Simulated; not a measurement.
# Mg2C2Ni6, PBE +U: a self-consistent calculation at fixed positions

Program: an electronic-structure code (development build), plane waves with its own PAW datasets. The cell matches entry 1100063 of the Crystallography Open Database, at 1.048 times its volume per atom.

## Input

Lengths are in Å, energies in eV and positions fractional. Keys for the starting density, mixing and convergence are left out.

```yaml
crystal:
  lattice:
    - [3.86849751, 3.86849751, 0.0]
    - [3.86849751, -3.86849751, 0.0]
    - [0.0, 0.0, 3.86849751]
  symmetry: { detect: false, time_reversal: true }
  atoms:
    - { symbol: Mg, position: [0.0, 0.0, 0.0] }
    - { symbol: Mg, position: [0.5, 0.5, 0.0] }
    - { symbol: C, position: [0.0, 0.5, 0.5] }
    - { symbol: C, position: [0.5, 0.0, 0.5] }
    - { symbol: Ni, position: [0.25, 0.75, 0.5], spin: 2.0 }
    - { symbol: Ni, position: [0.75, 0.25, 0.5], spin: 2.0 }
    - { symbol: Ni, position: [0.25, 0.25, 0.5], spin: 2.0 }
    - { symbol: Ni, position: [0.75, 0.75, 0.5], spin: 2.0 }
    - { symbol: Ni, position: [0.0, 0.5, 0.0], spin: 2.0 }
    - { symbol: Ni, position: [0.5, 0.0, 0.0], spin: 2.0 }
kpoints:
  mp_grid: { grid: [4, 4, 5], shift: [0.5, 0.5, 0.0] }
magnetization:
  spin_polarized: true
scf:
  occupations: { method: gaussian, width: 0.1257 }
  lower_state_search: standard
hamiltonian:
  pseudopotentials: { kind: paw }
  xc: pbe
  hubbard:
    projectors: all-electron-ortho-atomic
    sites: [{ species: Ni, l: d, u_eff: 1.4 }]
basis:
  ecutwfc: 420
```

## Result

- Free energy: -39385.1220 eV per cell, -3938.5122 eV per atom (its zero depends on the PAW datasets)
- Energy extrapolated to zero smearing: -39385.0877 eV per cell
- Valence electrons: 136
- k-points at the start of the run: 40
- Spin: collinear, with every site's spin moment under 0.01 μB

Electrons near each atom are the smooth valence density's integral over a sphere (radii in Å: Mg 1.40, C 1.06, Ni 1.38). The spheres may overlap, only waves up to 11 Å⁻¹ are summed, and the values aren't ionic charges.

| Atom | Electrons |
|---|---|
| Mg 1 | 9.14 |
| Mg 2 | 9.14 |
| C 3 | 3.99 |
| C 4 | 3.99 |
| Ni 5 | 18.08 |
| Ni 6 | 18.08 |
| Ni 7 | 18.08 |
| Ni 8 | 18.08 |
| Ni 9 | 18.08 |
| Ni 10 | 18.08 |

Long-wave Fourier components of the smooth valence density, as its integral over the cell times exp(-iG·r), in electrons:

| h k l | d, Å | Re | Im |
|---|---|---|---|
| 0 0 1 | 3.869 | -20.1 | 0.00 |
| 1 1 0 | 3.869 | -20.1 | 0.00 |
| 1 -1 0 | 3.869 | -20.1 | 0.00 |
| 0 2 0 | 2.735 | -8.35 | 0.00 |
| 1 1 1 | 2.735 | -8.34 | 0.00 |
| 1 1 -1 | 2.735 | -8.34 | 0.00 |
| 1 -1 1 | 2.735 | -8.34 | 0.00 |
| 1 -1 -1 | 2.735 | -8.34 | 0.00 |
| 2 0 0 | 2.735 | -8.35 | 0.00 |
| 0 2 1 | 2.233 | 77.6 | 0.00 |
| 0 2 -1 | 2.233 | 77.6 | 0.00 |
| 2 0 1 | 2.233 | 77.6 | 0.00 |
| 2 0 -1 | 2.233 | 77.6 | 0.00 |
| 0 0 2 | 1.934 | 74.5 | 0.00 |

This state isn't known to be the ground state.
